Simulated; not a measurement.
# Cu3NiSi4Pr2, a composed functional +U: a self-consistent calculation at fixed positions

Program: an electronic-structure code (development build), plane waves with its own PAW datasets. The cell is a crystal's, with a point defect. It was generated, and needn't be a real material.

## Input

Lengths are in Å, energies in eV and positions fractional. Keys for the starting density, mixing and convergence are left out.

```yaml
crystal:
  lattice:
    - [0.115941, 8.114405, -0.194531]
    - [3.998025, 0.05797, 0.002124]
    - [2.025292, 2.181499, -5.210738]
  atoms:
    - { symbol: Cu, position: [0.358582, 0.267011, 0.508682] }
    - { symbol: Cu, position: [0.880786, 0.275111, 0.479493] }
    - { symbol: Ni, position: [0.138814, 0.697338, 0.468313] }
    - { symbol: Cu, position: [0.637438, 0.738222, 0.475496] }
    - { symbol: Si, position: [0.166185, 0.324388, 0.295156] }
    - { symbol: Si, position: [0.695291, 0.359147, 0.236994] }
    - { symbol: Si, position: [0.319584, 0.63788, 0.709651] }
    - { symbol: Si, position: [0.83007, 0.665012, 0.687476] }
    - { symbol: Pr, position: [0.02312, 0.947079, 0.972444] }
    - { symbol: Pr, position: [0.491637, 0.025264, 0.990283] }
kpoints:
  mp_grid: { grid: [3, 5, 4], shift: [0.5, 0.5, 0.5] }
magnetization:
  spin_polarized: false
scf:
  occupations: { method: fermi_dirac }
hamiltonian:
  pseudopotentials: { kind: paw }
  xc: { exchange: { b88: 0.75, slater: 0.25 }, correlation: vwn5 }
  hubbard:
    projectors: all-electron-ortho-atomic
    sites:
      - { species: Cu, l: d, u_eff: 2.59 }
      - { species: Ni, l: d, u_eff: 3.41 }
      - { species: Pr, l: f, u_eff: 7.17 }
basis:
  ecutwfc: 420
```

## Result

- Free energy: -42251.0579 eV per cell, -4225.1058 eV per atom (its zero depends on the PAW datasets)
- Energy extrapolated to zero smearing: -42251.0006 eV per cell
- Valence electrons: 117
- k-points at the start of the run: 30
- Spin: not polarised

Electrons near each atom are the smooth valence density's integral over a sphere (radii in Å: Cu 1.40, Ni 1.38, Si 1.40, Pr 1.40). The spheres may overlap, only waves up to 11 Å⁻¹ are summed, and the values aren't ionic charges.

| Atom | Electrons |
|---|---|
| Cu 1 | 19.08 |
| Cu 2 | 19.18 |
| Ni 3 | 18.27 |
| Cu 4 | 18.94 |
| Si 5 | 3.97 |
| Si 6 | 3.43 |
| Si 7 | 3.69 |
| Si 8 | 3.56 |
| Pr 9 | 10.43 |
| Pr 10 | 10.36 |

Eigenvalues of the Hubbard occupation matrices (for one spin):

- Cu 1 3d: 0.96 0.96 0.97 0.98 0.98
- Cu 2 3d: 0.96 0.97 0.97 0.98 0.98
- Ni 3 3d: 0.88 0.89 0.90 0.92 0.93
- Cu 4 3d: 0.96 0.97 0.97 0.98 0.99
- Pr 9 4f: 0.00 0.00 0.00 0.01 0.01 0.01 0.99
- Pr 10 4f: 0.00 0.00 0.00 0.00 0.01 0.01 0.99

Long-wave Fourier components of the smooth valence density, as its integral over the cell times exp(-iG·r), in electrons:

| h k l | d, Å | Re | Im |
|---|---|---|---|
| 1 0 0 | 7.424 | 1.76 | -3.15 |
| 1 0 1 | 5.373 | 0.80 | -2.12 |
| 0 0 1 | 5.159 | -50.8 | -5.11 |
| 2 0 1 | 3.835 | 12.9 | -0.70 |
| 0 1 0 | 3.729 | -0.29 | -0.29 |
| 0 1 1 | 3.724 | 22.9 | 5.30 |
| 2 0 0 | 3.712 | 2.53 | -0.22 |
| 1 0 -1 | 3.608 | -3.48 | 1.67 |
| 1 1 1 | 3.584 | 3.82 | 1.49 |
| 1 -1 0 | 3.506 | -0.75 | 0.58 |
| 1 1 0 | 3.182 | -5.77 | 1.30 |
| 1 -1 -1 | 3.122 | -3.19 | -12.5 |
| 2 1 1 | 2.888 | -41.4 | -3.39 |
| 1 0 2 | 2.814 | -2.02 | 3.78 |

This state isn't known to be the ground state.
